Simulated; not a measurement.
# Be4, a composed functional: a self-consistent calculation at fixed positions

Program: an electronic-structure code (development build), plane waves with its own PAW datasets. The cell is a crystal's, with a point defect. It was generated, and needn't be a real material.

## Input

Lengths are in Å, energies in eV and positions fractional. Keys for the starting density, mixing and convergence are left out.

```yaml
crystal:
  lattice:
    - [1.179522, 1.953015, -0.034325]
    - [-1.151355, 1.936753, 0.008123]
    - [-0.137461, -0.04899, 7.373565]
  atoms:
    - { symbol: Be, position: [0.00812, 0.895062, 0.014776] }
    - { symbol: Be, position: [0.034748, 0.987948, 0.466568] }
    - { symbol: Be, position: [0.354834, 0.299111, 0.753389] }
    - { symbol: Be, position: [0.644333, 0.704548, 0.249489] }
kpoints:
  mp_grid: { grid: [9, 9, 3], shift: [0.5, 0.0, 0.0] }
magnetization:
  spin_polarized: false
scf:
  occupations: { method: fermi_dirac, width: 0.0652 }
  lower_state_search: "off"
hamiltonian:
  pseudopotentials: { kind: paw }
  xc: { exchange: rpw86, correlation: lyp }
basis:
  ecutwfc: 420
```

## Result

- Free energy: -377.2087 eV per cell, -94.3022 eV per atom (its zero depends on the PAW datasets)
- Energy extrapolated to zero smearing: -377.2051 eV per cell
- Valence electrons: 8
- k-points at the start of the run: 122
- Spin: not polarised

Electrons near each atom are the smooth valence density's integral over a sphere (radii in Å: Be 1.31). The spheres may overlap, only waves up to 11 Å⁻¹ are summed, and the values aren't ionic charges.

| Atom | Electrons |
|---|---|
| Be 1 | 2.30 |
| Be 2 | 2.32 |
| Be 3 | 2.09 |
| Be 4 | 2.53 |

Long-wave Fourier components of the smooth valence density, as its integral over the cell times exp(-iG·r), in electrons:

| h k l | d, Å | Re | Im |
|---|---|---|---|
| 0 0 1 | 7.369 | 0.07 | -0.52 |
| 0 0 2 | 3.685 | -0.12 | 0.28 |
| 0 0 3 | 2.457 | 0.05 | -0.33 |
| 1 0 0 | 2.011 | 0.11 | 0.04 |
| 0 1 0 | 1.986 | 0.13 | 0.13 |
| 1 0 -1 | 1.959 | -0.09 | 0.00 |
| 1 1 0 | 1.945 | 0.06 | -0.03 |
| 0 1 1 | 1.930 | 0.09 | -0.01 |
| 1 0 1 | 1.921 | 0.07 | -0.02 |
| 0 1 -1 | 1.906 | -0.08 | 0.03 |
| 1 1 -1 | 1.886 | 0.03 | 0.02 |
| 1 1 1 | 1.874 | -0.02 | 0.03 |
| 0 0 4 | 1.842 | -0.07 | -0.01 |
| 1 0 -2 | 1.794 | -0.10 | 0.00 |

This state isn't known to be the ground state.
